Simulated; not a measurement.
# BaS, a composed functional: a self-consistent calculation at fixed positions

Program: an electronic-structure code (development build), plane waves with its own PAW datasets. The system is an isolated atom, molecule or cluster in a periodic box.

## Input

Lengths are in Å, energies in eV and positions fractional. Keys for the starting density, mixing and convergence are left out.

```yaml
crystal:
  lattice:
    - [12.395487, 0.0, 0.0]
    - [0.0, 11.352502, 0.0]
    - [0.0, 0.0, 13.645524]
  atoms:
    - { symbol: Ba, position: [0.923053, 0.351347, 0.005308] }
    - { symbol: S, position: [0.979237, 0.146174, 0.878984] }
kpoints:
  mp_grid: { grid: [1, 1, 1], shift: [0.0, 0.0, 0.0] }
magnetization:
  spin_polarized: false
scf:
  occupations: { method: fermi_dirac, width: 0.0213 }
  lower_state_search: "off"
hamiltonian:
  pseudopotentials: { kind: paw }
  xc: { exchange: r2scan, correlation: pbesol }
basis:
  ecutwfc: 500
```

## Result

- Free energy: -6882.4013 eV per cell, -3441.2006 eV per atom (its zero depends on the PAW datasets)
- Energy extrapolated to zero smearing: -6882.4013 eV per cell
- Valence electrons: 16
- k-points at the start of the run: 1
- Spin: not polarised

Electrons near each atom are the smooth valence density's integral over a sphere (radii in Å: Ba 1.40, S 1.32). The spheres may overlap, only waves up to 11 Å⁻¹ are summed, and the values aren't ionic charges.

| Atom | Electrons |
|---|---|
| Ba 1 | 7.35 |
| S 2 | 5.09 |

Long-wave Fourier components of the smooth valence density, as its integral over the cell times exp(-iG·r), in electrons:

| h k l | d, Å | Re | Im |
|---|---|---|---|
| 0 0 1 | 13.646 | 13.4 | 4.31 |
| 1 0 0 | 12.396 | 14.0 | 4.81 |
| 0 1 0 | 11.352 | -0.98 | -12.0 |
| 1 0 1 | 9.175 | 11.2 | 8.37 |
| 1 0 -1 | 9.175 | 12.1 | 0.32 |
| 0 1 1 | 8.727 | 1.35 | -7.29 |
| 0 1 -1 | 8.727 | -5.21 | -12.7 |
| 1 1 0 | 8.372 | 3.10 | -12.2 |
| 1 -1 0 | 8.372 | -4.04 | 8.83 |
| 1 1 1 | 7.136 | 4.47 | -7.62 |
| 1 1 -1 | 7.136 | -0.77 | -13.3 |
| 1 -1 1 | 7.136 | -8.10 | 9.16 |
| 1 -1 -1 | 7.136 | -1.11 | 4.87 |
| 0 0 2 | 6.823 | 7.76 | 5.23 |

This state isn't known to be the ground state.
